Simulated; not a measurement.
# Sn4Pd4Gd3, r2SCAN: a self-consistent calculation at fixed positions

Program: an electronic-structure code (development build), plane waves with its own PAW datasets. The cell is a crystal's, with a point defect. It was generated, and needn't be a real material.

## Input

Lengths are in Å, energies in eV and positions fractional. Keys for the starting density, mixing and convergence are left out.

```yaml
crystal:
  lattice:
    - [7.180153, 0.193833, -0.081651]
    - [0.123129, 4.697374, 0.042827]
    - [-0.089204, 0.073656, 8.328584]
  atoms:
    - { symbol: Sn, position: [0.294557, 0.28893, 0.399704] }
    - { symbol: Sn, position: [0.2422, 0.724715, 0.907588] }
    - { symbol: Sn, position: [0.780482, 0.249052, 0.090162] }
    - { symbol: Sn, position: [0.669755, 0.787496, 0.543755] }
    - { symbol: Pd, position: [0.180305, 0.24331, 0.102515] }
    - { symbol: Pd, position: [0.323363, 0.746133, 0.574084] }
    - { symbol: Pd, position: [0.732083, 0.281084, 0.413928] }
    - { symbol: Pd, position: [0.79889, 0.715855, 0.90858] }
    - { symbol: Gd, position: [0.014887, 0.286618, 0.691187] }
    - { symbol: Gd, position: [0.518604, 0.235287, 0.810549] }
    - { symbol: Gd, position: [0.988663, 0.744433, 0.298368] }
kpoints:
  mp_grid: { grid: [3, 4, 2], shift: [0.0, 0.5, 0.0] }
magnetization:
  spin_polarized: false
scf:
  occupations: { method: fermi_dirac }
  lower_state_search: standard
hamiltonian:
  pseudopotentials: { kind: paw }
  xc: r2scan
basis:
  ecutwfc: 500
```

## Result

- Free energy: -80118.9222 eV per cell, -7283.5384 eV per atom (its zero depends on the PAW datasets)
- Energy extrapolated to zero smearing: -80118.6816 eV per cell
- Valence electrons: 182
- k-points at the start of the run: 12
- Spin: not polarised

Electrons near each atom are the smooth valence density's integral over a sphere (radii in Å: Sn 1.40, Pd 1.40, Gd 1.40). The spheres may overlap, only waves up to 11 Å⁻¹ are summed, and the values aren't ionic charges.

| Atom | Electrons |
|---|---|
| Sn 1 | 12.30 |
| Sn 2 | 12.25 |
| Sn 3 | 12.32 |
| Sn 4 | 12.41 |
| Pd 5 | 17.27 |
| Pd 6 | 17.40 |
| Pd 7 | 17.38 |
| Pd 8 | 17.23 |
| Gd 9 | 15.78 |
| Gd 10 | 15.83 |
| Gd 11 | 15.81 |

Long-wave Fourier components of the smooth valence density, as its integral over the cell times exp(-iG·r), in electrons:

| h k l | d, Å | Re | Im |
|---|---|---|---|
| 0 0 1 | 8.326 | -7.78 | 8.86 |
| 1 0 0 | 7.171 | 12.2 | 2.66 |
| 1 0 -1 | 5.496 | 10.7 | 18.5 |
| 1 0 1 | 5.373 | 13.6 | -17.7 |
| 0 1 0 | 4.692 | -10.0 | -13.6 |
| 0 0 2 | 4.163 | 15.3 | 12.7 |
| 0 1 1 | 4.121 | -12.1 | -7.10 |
| 0 1 -1 | 4.055 | 13.3 | -5.46 |
| 1 1 0 | 4.026 | -3.59 | 3.67 |
| 1 -1 0 | 3.833 | -6.85 | -2.25 |
| 1 0 -2 | 3.636 | 1.85 | 13.6 |
| 1 1 1 | 3.629 | 0.03 | 4.68 |
| 1 1 -1 | 3.620 | -19.8 | 7.04 |
| 2 0 0 | 3.586 | -35.7 | 1.38 |

This state isn't known to be the ground state.
